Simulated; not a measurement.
# N8Na6Sb2, a composed functional: a self-consistent calculation at fixed positions

Program: an electronic-structure code (development build), plane waves with its own PAW datasets. The cell is a known structure type with other elements put in, at an estimated volume. It was generated, and needn't be a real material.

## Input

Lengths are in Å, energies in eV and positions fractional. Keys for the starting density, mixing and convergence are left out.

```yaml
crystal:
  lattice:
    - [5.8365, 0.0, 0.0]
    - [0.0, 6.64223, 0.0]
    - [-1.812538, 0.0, 5.146978]
  atoms:
    - { symbol: "N", position: [0.232, 0.342, 0.471] }
    - { symbol: "N", position: [0.768, 0.342, 0.029] }
    - { symbol: "N", position: [0.768, 0.658, 0.529] }
    - { symbol: "N", position: [0.232, 0.658, 0.971] }
    - { symbol: Na, position: [0.5, 0.394, 0.25] }
    - { symbol: Na, position: [0.5, 0.606, 0.75] }
    - { symbol: Sb, position: [0.0, 0.136, 0.25] }
    - { symbol: Sb, position: [0.0, 0.864, 0.75] }
    - { symbol: "N", position: [0.203, 0.103, 0.0] }
    - { symbol: "N", position: [0.797, 0.103, 0.5] }
    - { symbol: "N", position: [0.797, 0.897, 0.0] }
    - { symbol: "N", position: [0.203, 0.897, 0.5] }
    - { symbol: Na, position: [0.5, 0.874, 0.25] }
    - { symbol: Na, position: [0.5, 0.126, 0.75] }
    - { symbol: Na, position: [0.0, 0.619, 0.25] }
    - { symbol: Na, position: [0.0, 0.381, 0.75] }
kpoints:
  mp_grid: { grid: [3, 3, 4], shift: [0.0, 0.0, 0.0] }
magnetization:
  spin_polarized: false
scf:
  occupations: { method: fermi_dirac }
  lower_state_search: "off"
hamiltonian:
  pseudopotentials: { kind: paw }
  xc: { exchange: { b88: 0.69, rpw86: 0.31 }, correlation: pbe }
basis:
  ecutwfc: 420
```

## Result

- Free energy: -25046.8618 eV per cell, -1565.4289 eV per atom (its zero depends on the PAW datasets)
- Energy extrapolated to zero smearing: -25046.5209 eV per cell
- Valence electrons: 124
- k-points at the start of the run: 14
- Spin: not polarised

Electrons near each atom are the smooth valence density's integral over a sphere (radii in Å: N 1.02, Na 1.40, Sb 1.40). The spheres may overlap, only waves up to 11 Å⁻¹ are summed, and the values aren't ionic charges.

| Atom | Electrons |
|---|---|
| N 1 | 4.68 |
| N 2 | 4.68 |
| N 3 | 4.68 |
| N 4 | 4.68 |
| Na 5 | 8.50 |
| Na 6 | 8.50 |
| Sb 7 | 13.76 |
| Sb 8 | 13.76 |
| N 9 | 4.72 |
| N 10 | 4.72 |
| N 11 | 4.72 |
| N 12 | 4.72 |
| Na 13 | 8.60 |
| Na 14 | 8.60 |
| Na 15 | 8.66 |
| Na 16 | 8.66 |

Long-wave Fourier components of the smooth valence density, as its integral over the cell times exp(-iG·r), in electrons:

| h k l | d, Å | Re | Im |
|---|---|---|---|
| 0 1 0 | 6.642 | 8.25 | 0.00 |
| 1 0 0 | 5.505 | 15.9 | 0.00 |
| 1 1 0 | 4.239 | 7.44 | 0.00 |
| 1 -1 0 | 4.239 | 7.44 | 0.00 |
| 0 1 1 | 4.069 | -7.13 | 0.00 |
| 0 1 -1 | 4.069 | 7.13 | 0.00 |
| 1 1 -1 | 3.781 | 11.2 | 0.00 |
| 1 -1 -1 | 3.781 | -11.2 | 0.00 |
| 0 2 0 | 3.321 | -0.42 | 0.00 |
| 1 1 1 | 2.925 | -2.12 | 0.00 |
| 1 -1 1 | 2.925 | 2.12 | 0.00 |
| 1 2 0 | 2.844 | -3.84 | 0.00 |
| 1 -2 0 | 2.844 | -3.84 | 0.00 |
| 0 2 1 | 2.791 | -1.62 | 0.00 |

This state isn't known to be the ground state.
